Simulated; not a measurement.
# Li4Cu4O12, PBE +U: a self-consistent calculation at fixed positions

Program: an electronic-structure code (development build), plane waves with its own PAW datasets. The cell is a known structure type with other elements put in, at an estimated volume. It was generated, and needn't be a real material.

## Input

Lengths are in Å, energies in eV and positions fractional. Keys for the starting density, mixing and convergence are left out.

```yaml
crystal:
  lattice:
    - [0.0, 8.90002194, 0.0]
    - [5.13843196, 0.0, 0.0]
    - [0.0, -2.96667098, 4.52338782]
  atoms:
    - { symbol: Li, position: [0.2875, 0.0, 0.8625] }
    - { symbol: Li, position: [0.7875, 0.5, 0.8625] }
    - { symbol: Li, position: [0.2875, 0.5, 0.3625] }
    - { symbol: Li, position: [0.7875, 0.0, 0.3625] }
    - { symbol: Cu, position: [0.0128, 0.0, 0.0384], spin: 1.0 }
    - { symbol: Cu, position: [0.5128, 0.5, 0.0384], spin: 1.0 }
    - { symbol: Cu, position: [0.0128, 0.5, 0.5384], spin: -1.0 }
    - { symbol: Cu, position: [0.5128, 0.0, 0.5384], spin: -1.0 }
    - { symbol: O, position: [0.25175, 0.88915, 0.2499] }
    - { symbol: O, position: [0.75175, 0.38915, 0.2499] }
    - { symbol: O, position: [0.44365, 0.30275, 0.2499] }
    - { symbol: O, position: [0.94365, 0.80275, 0.2499] }
    - { symbol: O, position: [0.0545, 0.3081, 0.2499] }
    - { symbol: O, position: [0.5545, 0.8081, 0.2499] }
    - { symbol: O, position: [0.0545, 0.1919, 0.7499] }
    - { symbol: O, position: [0.5545, 0.6919, 0.7499] }
    - { symbol: O, position: [0.25175, 0.61085, 0.7499] }
    - { symbol: O, position: [0.75175, 0.11085, 0.7499] }
    - { symbol: O, position: [0.44365, 0.19725, 0.7499] }
    - { symbol: O, position: [0.94365, 0.69725, 0.7499] }
kpoints:
  mp_grid: { grid: [3, 4, 4], shift: [0.0, 0.0, 0.5] }
magnetization:
  spin_polarized: true
scf:
  occupations: { method: fermi_dirac }
hamiltonian:
  pseudopotentials: { kind: paw }
  xc: pbe
  hubbard:
    projectors: all-electron-ortho-atomic
    sites: [{ species: Cu, l: d, u_eff: 6.38 }]
basis:
  ecutwfc: 420
```

## Result

- Free energy: -34098.7438 eV per cell, -1704.9372 eV per atom (its zero depends on the PAW datasets)
- Energy extrapolated to zero smearing: -34098.5025 eV per cell
- Valence electrons: 160
- k-points at the start of the run: 24
- Spin: collinear
- Total spin moment of the cell: about -8.3 μB

Electrons near each atom are the smooth valence density's integral over a sphere (radii in Å: Li 1.40, Cu 1.40, O 0.95). The spheres may overlap, only waves up to 11 Å⁻¹ are summed, and the values aren't ionic charges. The spin moments are the program's own, from other spheres that don't overlap.

| Atom | Electrons | Spin moment, μB |
|---|---|---|
| Li 1 | 3.06 | 0.00 |
| Li 2 | 3.06 | 0.00 |
| Li 3 | 3.06 | 0.00 |
| Li 4 | 3.06 | 0.00 |
| Cu 5 | 19.54 | -0.28 |
| Cu 6 | 19.54 | -0.28 |
| Cu 7 | 19.54 | -0.29 |
| Cu 8 | 19.54 | -0.29 |
| O 9 | 5.45 | -0.52 |
| O 10 | 5.45 | -0.52 |
| O 11 | 5.45 | -0.53 |
| O 12 | 5.45 | -0.53 |
| O 13 | 5.45 | -0.53 |
| O 14 | 5.45 | -0.53 |
| O 15 | 5.45 | -0.53 |
| O 16 | 5.45 | -0.53 |
| O 17 | 5.45 | -0.52 |
| O 18 | 5.45 | -0.52 |
| O 19 | 5.45 | -0.53 |
| O 20 | 5.45 | -0.53 |

Long-wave Fourier components of the smooth valence density, as its integral over the cell times exp(-iG·r), in electrons:

| h k l | d, Å | Re | Im |
|---|---|---|---|
| 2 0 0 | 3.721 | 64.6 | -5.43 |
| 1 1 -1 | 3.721 | 64.7 | 5.44 |
| 1 -1 -1 | 3.721 | 64.7 | 5.44 |
| 1 1 1 | 2.698 | 47.4 | -22.4 |
| 1 -1 1 | 2.698 | 47.4 | -22.4 |
| 2 0 -2 | 2.698 | 47.4 | 22.4 |
| 0 2 0 | 2.569 | 39.0 | 0.00 |
| 3 1 -1 | 2.569 | 39.0 | 0.00 |
| 3 -1 -1 | 2.569 | 39.0 | 0.00 |
| 0 0 2 | 2.262 | 1.59 | -16.7 |
| 3 1 0 | 2.234 | -30.6 | 0.04 |
| 3 -1 0 | 2.234 | 30.6 | -0.04 |
| 0 2 1 | 2.234 | 30.6 | -0.03 |
| 0 2 -1 | 2.234 | -30.6 | -0.03 |

This state isn't known to be the ground state.
